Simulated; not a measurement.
# Ba2WNiO6, r2SCAN: a self-consistent calculation at fixed positions

Program: an electronic-structure code (development build), plane waves with its own PAW datasets. The cell is a slab in vacuum. It was generated, and needn't be a real material.

## Input

Lengths are in Å, energies in eV and positions fractional. Keys for the starting density, mixing and convergence are left out.

```yaml
crystal:
  lattice:
    - [8.039924, 0.0, 0.0]
    - [0.015843, -5.685198, 0.0]
    - [0.0, 0.0, 18.53032145]
  atoms:
    - { symbol: Ba, position: [0.621574, 0.869594, 0.54129236], spin: 0.0 }
    - { symbol: Ba, position: [0.136152, 0.858702, 0.53007821], spin: 0.0 }
    - { symbol: W, position: [0.360609, 0.367948, 0.53267935], spin: 1.0 }
    - { symbol: Ni, position: [0.876085, 0.362134, 0.5309783], spin: -2.0 }
    - { symbol: O, position: [0.391351, 0.649078, 0.46065334], spin: 0.0 }
    - { symbol: O, position: [0.619257, 0.384947, 0.53133352], spin: 0.0 }
    - { symbol: O, position: [0.882004, 0.630973, 0.45870764], spin: 0.0 }
    - { symbol: O, position: [0.120546, 0.367647, 0.52857768], spin: 0.0 }
    - { symbol: O, position: [0.882177, 0.135901, 0.46164453], spin: 0.0 }
    - { symbol: O, position: [0.368412, 0.149053, 0.46142796], spin: 0.0 }
kpoints:
  mp_grid: { grid: [3, 3, 1], shift: [0.5, 0.0, 0.0] }
magnetization:
  spin_polarized: true
scf:
  occupations: { method: fermi_dirac }
hamiltonian:
  pseudopotentials: { kind: paw }
  xc: r2scan
efield:
  axis: 3
  dipole_correction: true
basis:
  ecutwfc: 500
```

## Result

- Free energy: -31578.5278 eV per cell, -3157.8528 eV per atom (its zero depends on the PAW datasets)
- Energy extrapolated to zero smearing: -31578.4823 eV per cell
- Valence electrons: 88
- k-points at the start of the run: 5
- Spin: collinear
- Total spin moment of the cell: about -2.0 μB

Electrons near each atom are the smooth valence density's integral over a sphere (radii in Å: Ba 1.40, W 1.40, Ni 1.38, O 0.95). The spheres may overlap, only waves up to 11 Å⁻¹ are summed, and the values aren't ionic charges. The spin moments are the program's own, from other spheres that don't overlap.

| Atom | Electrons | Spin moment, μB |
|---|---|---|
| Ba 1 | 7.33 | 0.02 |
| Ba 2 | 7.36 | 0.02 |
| W 3 | 12.75 | 0.15 |
| Ni 4 | 17.81 | -1.42 |
| O 5 | 5.51 | 0.11 |
| O 6 | 5.60 | 0.01 |
| O 7 | 5.38 | -0.78 |
| O 8 | 5.68 | -0.06 |
| O 9 | 5.46 | -0.68 |
| O 10 | 5.63 | 0.00 |

Long-wave Fourier components of the smooth valence density, as its integral over the cell times exp(-iG·r), in electrons:

| h k l | d, Å | Re | Im |
|---|---|---|---|
| 0 0 1 | 18.530 | -84.6 | 6.55 |
| 0 0 2 | 9.265 | 74.9 | -11.9 |
| 1 0 0 | 8.040 | 3.74 | 1.87 |
| 1 0 1 | 7.376 | -4.48 | -1.88 |
| 1 0 -1 | 7.376 | -3.27 | -1.88 |
| 0 0 3 | 6.177 | -61.0 | 15.5 |
| 1 0 2 | 6.072 | 5.46 | 1.56 |
| 1 0 -2 | 6.072 | 2.85 | 2.11 |
| 0 1 0 | 5.685 | -17.3 | -18.4 |
| 0 1 1 | 5.435 | 20.5 | 15.1 |
| 0 1 -1 | 5.435 | 13.4 | 21.0 |
| 1 0 3 | 4.898 | -6.44 | -0.71 |
| 1 0 -3 | 4.898 | -2.29 | -2.59 |
| 0 1 2 | 4.846 | -22.6 | -11.1 |

This state isn't known to be the ground state.
